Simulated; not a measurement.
# BiLi, a composed functional: a self-consistent calculation at fixed positions

Program: an electronic-structure code (development build), plane waves with its own PAW datasets. The cell is a known structure type with other elements put in, at an estimated volume. It was generated, and needn't be a real material.

## Input

Lengths are in Å, energies in eV and positions fractional. Keys for the starting density, mixing and convergence are left out.

```yaml
crystal:
  lattice:
    - [2.547877, 1.471014, 2.107651]
    - [-2.547877, 1.471014, 2.107651]
    - [0.0, -2.942039, 2.107651]
  atoms:
    - { symbol: Bi, position: [0.0, 0.0, 0.0] }
    - { symbol: Li, position: [0.5, 0.5, 0.5] }
kpoints:
  mp_grid: { grid: [3, 3, 3], shift: [0, 0, 0] }
magnetization:
  spin_polarized: false
scf:
  occupations: { method: fermi_dirac }
hamiltonian:
  pseudopotentials: { kind: paw }
  xc:
    exchange: pbe
    correlation: pbe
    exx: { coeff: 0.432, omega: 0.178 }
basis:
  ecutwfc: 420
```

## Result

The hybrid ran on the mesh above. Its free energy and density were then corrected to a 5×5×5 mesh, by adding the change that a PBE run showed between the two meshes.

- Free energy: -12608.8856 eV per cell, -6304.4428 eV per atom (its zero depends on the PAW datasets)
- Valence electrons: 18
- k-points at the start of the run: 6
- Spin: not polarised

Electrons near each atom are the smooth valence density's integral over a sphere (radii in Å: Bi 1.40, Li 1.40). The spheres may overlap, only waves up to 11 Å⁻¹ are summed, and the values aren't ionic charges.

| Atom | Electrons |
|---|---|
| Bi 1 | 12.80 |
| Li 2 | 2.54 |

Long-wave Fourier components of the smooth valence density, as its integral over the cell times exp(-iG·r), in electrons:

| h k l | d, Å | Re | Im |
|---|---|---|---|
| 0 0 1 | 3.619 | 7.43 | 0.00 |
| 0 1 0 | 3.619 | 7.43 | 0.00 |
| 1 0 0 | 3.619 | 7.43 | 0.00 |
| 1 0 1 | 2.570 | 8.17 | 0.00 |
| 0 1 1 | 2.570 | 8.17 | 0.00 |
| 1 1 0 | 2.570 | 8.17 | 0.00 |
| 1 -1 0 | 2.548 | 8.09 | 0.00 |
| 0 1 -1 | 2.548 | 8.09 | 0.00 |
| 1 0 -1 | 2.548 | 8.09 | 0.00 |
| 1 1 1 | 2.108 | 3.26 | 0.00 |
| 1 1 -1 | 2.083 | 3.17 | 0.00 |
| 1 -1 1 | 2.083 | 3.17 | 0.00 |
| 1 -1 -1 | 2.083 | 3.17 | 0.00 |
| 0 0 2 | 1.809 | 5.02 | 0.00 |

This state isn't known to be the ground state.
